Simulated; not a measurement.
# Pr4, r2SCAN: a self-consistent calculation at fixed positions

Program: an electronic-structure code (development build), plane waves with its own PAW datasets. The cell is disordered. It was generated, and needn't be a real material.

## Input

Lengths are in Å, energies in eV and positions fractional. Keys for the starting density, mixing and convergence are left out.

```yaml
crystal:
  lattice:
    - [6.26432, 0.013579, -0.132479]
    - [0.277825, 5.132096, -0.30043]
    - [-0.712179, 1.545829, 4.845341]
  atoms:
    - { symbol: Pr, position: [0.010471, 0.160657, 0.819099] }
    - { symbol: Pr, position: [0.379769, 0.610726, 0.988633] }
    - { symbol: Pr, position: [0.62682, 0.053855, 0.237949] }
    - { symbol: Pr, position: [0.082614, 0.725941, 0.416849] }
kpoints:
  mp_grid: { grid: [3, 4, 4], shift: [0.5, 0.5, 0.0] }
magnetization:
  spin_polarized: false
scf:
  occupations: { method: fermi_dirac, width: 0.0751 }
  lower_state_search: standard
hamiltonian:
  pseudopotentials: { kind: paw }
  xc: r2scan
basis:
  ecutwfc: 500
```

## Result

- Free energy: -27786.5910 eV per cell, -6946.6477 eV per atom (its zero depends on the PAW datasets)
- Energy extrapolated to zero smearing: -27786.2822 eV per cell
- Valence electrons: 52
- k-points at the start of the run: 24
- Spin: not polarised

Electrons near each atom are the smooth valence density's integral over a sphere (radii in Å: Pr 1.40). The spheres may overlap, only waves up to 11 Å⁻¹ are summed, and the values aren't ionic charges.

| Atom | Electrons |
|---|---|
| Pr 1 | 10.47 |
| Pr 2 | 10.59 |
| Pr 3 | 10.52 |
| Pr 4 | 10.59 |

Long-wave Fourier components of the smooth valence density, as its integral over the cell times exp(-iG·r), in electrons:

| h k l | d, Å | Re | Im |
|---|---|---|---|
| 1 0 0 | 6.157 | 4.57 | -5.59 |
| 0 1 0 | 4.976 | 5.13 | 4.24 |
| 0 0 1 | 4.910 | 5.77 | -4.77 |
| 1 0 -1 | 4.220 | -13.7 | -10.9 |
| 1 1 0 | 4.072 | 11.1 | 8.10 |
| 0 1 1 | 4.036 | 4.26 | -8.13 |
| 1 -1 0 | 3.696 | -5.62 | 10.2 |
| 1 0 1 | 3.545 | -3.54 | 6.03 |
| 1 -1 -1 | 3.481 | 10.6 | 1.94 |
| 1 1 1 | 3.279 | 18.6 | -1.99 |
| 0 1 -1 | 3.126 | -7.02 | -0.72 |
| 2 0 0 | 3.078 | 8.85 | -5.58 |
| 1 1 -1 | 3.008 | -7.18 | -9.81 |
| 2 0 -1 | 2.844 | 7.10 | 4.87 |

This state isn't known to be the ground state.
